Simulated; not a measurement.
# C3NH7, r2SCAN: a self-consistent calculation at fixed positions

Program: an electronic-structure code (development build), plane waves with its own PAW datasets. The system is an isolated atom, molecule or cluster in a periodic box.

## Input

Lengths are in Å, energies in eV and positions fractional. Keys for the starting density, mixing and convergence are left out.

```yaml
crystal:
  lattice:
    - [11.926272, 0.0, 0.0]
    - [0.0, 11.557192, 0.0]
    - [0.0, 0.0, 11.163993]
  atoms:
    - { symbol: C, position: [0.575286917, 0.610723693, 0.548492811] }
    - { symbol: C, position: [0.524216085, 0.575796969, 0.461689472] }
    - { symbol: "N", position: [0.404780792, 0.519750789, 0.465710885] }
    - { symbol: C, position: [0.419782598, 0.406158566, 0.52215643] }
    - { symbol: H, position: [0.656438495, 0.645466816, 0.538704505] }
    - { symbol: H, position: [0.540332581, 0.606818076, 0.632980076] }
    - { symbol: H, position: [0.558185985, 0.574929701, 0.367019924] }
    - { symbol: H, position: [0.369444682, 0.573106731, 0.534696554] }
    - { symbol: H, position: [0.467509708, 0.354533184, 0.464487228] }
    - { symbol: H, position: [0.463577058, 0.419564493, 0.610085637] }
    - { symbol: H, position: [0.343561505, 0.370406387, 0.534636075] }
kpoints:
  mp_grid: { grid: [1, 1, 1], shift: [0.0, 0.0, 0.0] }
magnetization:
  spin_polarized: false
scf:
  occupations: { method: gaussian, width: 0.0618 }
  lower_state_search: "off"
hamiltonian:
  pseudopotentials: { kind: paw }
  xc: r2scan
basis:
  ecutwfc: 500
```

## Result

- Free energy: -1250.4965 eV per cell, -113.6815 eV per atom (its zero depends on the PAW datasets)
- Energy extrapolated to zero smearing: -1250.4965 eV per cell
- Valence electrons: 24
- k-points at the start of the run: 1
- Spin: not polarised

Electrons near each atom are the smooth valence density's integral over a sphere (radii in Å: C 1.06, N 1.02, H 0.66). The spheres may overlap, only waves up to 11 Å⁻¹ are summed, and the values aren't ionic charges.

| Atom | Electrons |
|---|---|
| C 1 | 4.98 |
| C 2 | 4.75 |
| N 3 | 5.31 |
| C 4 | 4.82 |
| H 5 | 0.91 |
| H 6 | 0.95 |
| H 7 | 0.83 |
| H 8 | 0.89 |
| H 9 | 0.94 |
| H 10 | 0.86 |
| H 11 | 1.00 |

Long-wave Fourier components of the smooth valence density, as its integral over the cell times exp(-iG·r), in electrons:

| h k l | d, Å | Re | Im |
|---|---|---|---|
| 1 0 0 | 11.926 | -20.2 | -2.86 |
| 0 1 0 | 11.557 | -19.6 | 2.98 |
| 0 0 1 | 11.164 | -21.8 | 0.66 |
| 1 1 0 | 8.300 | 13.1 | 0.30 |
| 1 -1 0 | 8.300 | 19.9 | 5.49 |
| 1 0 1 | 8.150 | 17.7 | 2.41 |
| 1 0 -1 | 8.150 | 18.8 | 3.33 |
| 0 1 1 | 8.030 | 17.9 | -2.67 |
| 0 1 -1 | 8.030 | 17.8 | -2.35 |
| 1 1 1 | 6.661 | -11.5 | -1.32 |
| 1 1 -1 | 6.661 | -12.2 | -0.05 |
| 1 -1 1 | 6.661 | -17.5 | -4.25 |
| 1 -1 -1 | 6.661 | -18.6 | -5.83 |
| 2 0 0 | 5.963 | 11.2 | 3.92 |

This state isn't known to be the ground state.
